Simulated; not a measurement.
# Mg6Ir2, a composed functional: a self-consistent calculation at fixed positions

Program: an electronic-structure code (development build), plane waves with its own PAW datasets. The cell matches entry 1523606 of the Crystallography Open Database, at 0.999 times its volume per atom.

## Input

Lengths are in Å, energies in eV and positions fractional. Keys for the starting density, mixing and convergence are left out.

```yaml
crystal:
  lattice:
    - [4.547041, 0.0, 0.0]
    - [-2.273521, 3.937854, 0.0]
    - [0.0, 0.0, 8.225457]
  atoms:
    - { symbol: Mg, position: [0.3333, 0.6667, 0.583] }
    - { symbol: Mg, position: [0.6666, 0.3333, 0.083] }
    - { symbol: Mg, position: [0.3333, 0.6667, 0.917] }
    - { symbol: Mg, position: [0.6667, 0.3334, 0.417] }
    - { symbol: Mg, position: [0.0, 0.0, 0.25] }
    - { symbol: Mg, position: [0.0, 0.0, 0.75] }
    - { symbol: Ir, position: [0.3333, 0.6667, 0.25] }
    - { symbol: Ir, position: [0.6666, 0.3333, 0.75] }
kpoints:
  mp_grid: { grid: [5, 5, 3], shift: [0.0, 0.0, 0.0] }
magnetization:
  spin_polarized: false
scf:
  occupations: { method: fermi_dirac }
  lower_state_search: "off"
hamiltonian:
  pseudopotentials: { kind: paw }
  xc:
    exchange: { pbe: { weight: 1.0, kappa: 1.19, mu: 0.2315 } }
    correlation: { pbe: { weight: 1.0, beta: 0.0743 } }
basis:
  ecutwfc: 420
```

## Result

- Free energy: -35480.5200 eV per cell, -4435.0650 eV per atom (its zero depends on the PAW datasets)
- Energy extrapolated to zero smearing: -35480.4618 eV per cell
- Valence electrons: 94
- k-points at the start of the run: 38
- Spin: not polarised

Electrons near each atom are the smooth valence density's integral over a sphere (radii in Å: Mg 1.40, Ir 1.40). The spheres may overlap, only waves up to 11 Å⁻¹ are summed, and the values aren't ionic charges.

| Atom | Electrons |
|---|---|
| Mg 1 | 9.08 |
| Mg 2 | 9.08 |
| Mg 3 | 9.08 |
| Mg 4 | 9.08 |
| Mg 5 | 9.23 |
| Mg 6 | 9.23 |
| Ir 7 | 16.01 |
| Ir 8 | 16.01 |

Long-wave Fourier components of the smooth valence density, as its integral over the cell times exp(-iG·r), in electrons:

| h k l | d, Å | Re | Im |
|---|---|---|---|
| 0 0 2 | 4.113 | -25.5 | 0.00 |
| 0 1 0 | 3.938 | -12.5 | 0.00 |
| 1 -1 0 | 3.938 | -12.5 | -0.01 |
| 1 0 0 | 3.938 | -12.5 | -0.01 |
| 0 1 1 | 3.552 | 6.93 | 0.00 |
| 0 1 -1 | 3.552 | -6.92 | 0.00 |
| 1 -1 1 | 3.552 | 6.92 | 0.00 |
| 1 -1 -1 | 3.552 | -6.92 | 0.00 |
| 1 0 1 | 3.552 | -6.92 | -0.01 |
| 1 0 -1 | 3.552 | 6.92 | 0.00 |
| 0 1 2 | 2.844 | -11.4 | 0.00 |
| 0 1 -2 | 2.844 | -11.4 | 0.00 |
| 1 -1 2 | 2.844 | -11.4 | 0.00 |
| 1 -1 -2 | 2.844 | -11.4 | 0.00 |

This state isn't known to be the ground state.
